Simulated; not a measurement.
# O4Zr2, r2SCAN: a self-consistent calculation at fixed positions

Program: an electronic-structure code (development build), plane waves with its own PAW datasets. The cell is strained, with displaced atoms. It was generated, and needn't be a real material.

## Input

Lengths are in Å, energies in eV and positions fractional. Keys for the starting density, mixing and convergence are left out.

```yaml
crystal:
  lattice:
    - [3.59276839, -0.00135181, 0.01579936]
    - [-0.00135181, 3.61157304, -0.02239462]
    - [0.02279451, -0.03230982, 5.18633428]
  atoms:
    - { symbol: O, position: [0.00036615, 0.49141505, 0.04859273] }
    - { symbol: O, position: [0.00686188, 0.49033267, 0.54238118] }
    - { symbol: O, position: [0.48033628, 0.01204742, 0.46524314] }
    - { symbol: O, position: [0.4846339, 0.01246559, 0.94353345] }
    - { symbol: Zr, position: [0.01823979, 0.98827391, 0.99504534] }
    - { symbol: Zr, position: [0.51464753, 0.49430457, 0.4919024] }
kpoints:
  mp_grid: { grid: [5, 5, 4], shift: [0.0, 0.0, 0.0] }
magnetization:
  spin_polarized: false
scf:
  occupations: { method: tetrahedron }
  lower_state_search: "off"
hamiltonian:
  pseudopotentials: { kind: paw }
  xc: r2scan
basis:
  ecutwfc: 500
```

## Result

- Free energy: -10666.1793 eV per cell, -1777.6965 eV per atom (its zero depends on the PAW datasets)
- Valence electrons: 48
- k-points at the start of the run: 51
- Spin: not polarised

Electrons near each atom are the smooth valence density's integral over a sphere (radii in Å: O 0.95, Zr 1.40). The spheres may overlap, only waves up to 11 Å⁻¹ are summed, and the values aren't ionic charges.

| Atom | Electrons |
|---|---|
| O 1 | 6.03 |
| O 2 | 6.05 |
| O 3 | 6.06 |
| O 4 | 6.08 |
| Zr 5 | 11.96 |
| Zr 6 | 11.95 |

Long-wave Fourier components of the smooth valence density, as its integral over the cell times exp(-iG·r), in electrons:

| h k l | d, Å | Re | Im |
|---|---|---|---|
| 0 0 1 | 5.186 | -0.29 | 0.34 |
| 0 1 0 | 3.611 | -0.03 | -1.09 |
| 1 0 0 | 3.593 | 0.06 | -1.50 |
| 0 1 -1 | 2.981 | 11.6 | -0.56 |
| 1 0 1 | 2.965 | 11.9 | -1.18 |
| 0 1 1 | 2.946 | 11.5 | 1.91 |
| 1 0 -1 | 2.941 | 11.5 | -0.62 |
| 0 0 2 | 2.593 | 24.2 | 0.82 |
| 1 -1 0 | 2.548 | -6.72 | -2.40 |
| 1 1 0 | 2.546 | -6.77 | -1.02 |
| 1 -1 1 | 2.300 | 0.15 | -0.73 |
| 1 1 -1 | 2.288 | 0.24 | 0.47 |
| 1 1 1 | 2.283 | 0.15 | -0.37 |
| 1 -1 -1 | 2.273 | 0.10 | 0.11 |

This state isn't known to be the ground state.
